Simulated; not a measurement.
# Mg6Pt2, a composed functional: a self-consistent calculation at fixed positions

Program: an electronic-structure code (development build), plane waves with its own PAW datasets. The cell is strained, with displaced atoms. It was generated, and needn't be a real material.

## Input

Lengths are in Å, energies in eV and positions fractional. Keys for the starting density, mixing and convergence are left out.

```yaml
crystal:
  lattice:
    - [4.648692, 0.014129, -0.051907]
    - [-2.31211, 4.080788, 0.09786]
    - [-0.094379, 0.150968, 8.299048]
  atoms:
    - { symbol: Mg, position: [0.969519, 0.953617, 0.254184] }
    - { symbol: Mg, position: [0.988599, 0.021538, 0.764054] }
    - { symbol: Pt, position: [0.373331, 0.762876, 0.2756] }
    - { symbol: Pt, position: [0.680894, 0.317183, 0.750986] }
    - { symbol: Mg, position: [0.346643, 0.713355, 0.589444] }
    - { symbol: Mg, position: [0.665115, 0.394065, 0.088288] }
    - { symbol: Mg, position: [0.336467, 0.610664, 0.897236] }
    - { symbol: Mg, position: [0.619472, 0.312454, 0.384155] }
kpoints:
  mp_grid: { grid: [5, 5, 2], shift: [0.0, 0.0, 0.0] }
magnetization:
  spin_polarized: false
scf:
  occupations: { method: fermi_dirac }
  lower_state_search: "off"
hamiltonian:
  pseudopotentials: { kind: paw }
  xc: { exchange: r2scan, correlation: pbe }
basis:
  ecutwfc: 500
```

## Result

- Free energy: -36629.9949 eV per cell, -4578.7494 eV per atom (its zero depends on the PAW datasets)
- Energy extrapolated to zero smearing: -36629.9339 eV per cell
- Valence electrons: 96
- k-points at the start of the run: 26
- Spin: not polarised

Electrons near each atom are the smooth valence density's integral over a sphere (radii in Å: Mg 1.40, Pt 1.40). The spheres may overlap, only waves up to 11 Å⁻¹ are summed, and the values aren't ionic charges.

| Atom | Electrons |
|---|---|
| Mg 1 | 9.27 |
| Mg 2 | 9.15 |
| Pt 3 | 17.14 |
| Pt 4 | 17.01 |
| Mg 5 | 9.04 |
| Mg 6 | 9.02 |
| Mg 7 | 9.02 |
| Mg 8 | 9.17 |

Long-wave Fourier components of the smooth valence density, as its integral over the cell times exp(-iG·r), in electrons:

| h k l | d, Å | Re | Im |
|---|---|---|---|
| 0 0 1 | 8.293 | -1.50 | -0.36 |
| 0 0 2 | 4.147 | -32.8 | 7.72 |
| 0 1 0 | 4.086 | -6.19 | 2.99 |
| 1 0 0 | 4.052 | -18.2 | 3.70 |
| 1 -1 0 | 4.029 | -14.1 | -2.30 |
| 0 1 1 | 3.718 | 7.58 | -8.97 |
| 1 -1 -1 | 3.678 | 7.75 | -1.16 |
| 1 0 -1 | 3.643 | 8.66 | -1.30 |
| 1 0 1 | 3.638 | -2.02 | 8.03 |
| 0 1 -1 | 3.614 | -19.2 | 1.98 |
| 1 -1 1 | 3.572 | 5.31 | -1.05 |
| 0 1 2 | 2.964 | -13.9 | 0.47 |
| 1 -1 -2 | 2.945 | 1.95 | 0.74 |
| 1 0 -2 | 2.901 | -10.5 | -2.56 |

This state isn't known to be the ground state.
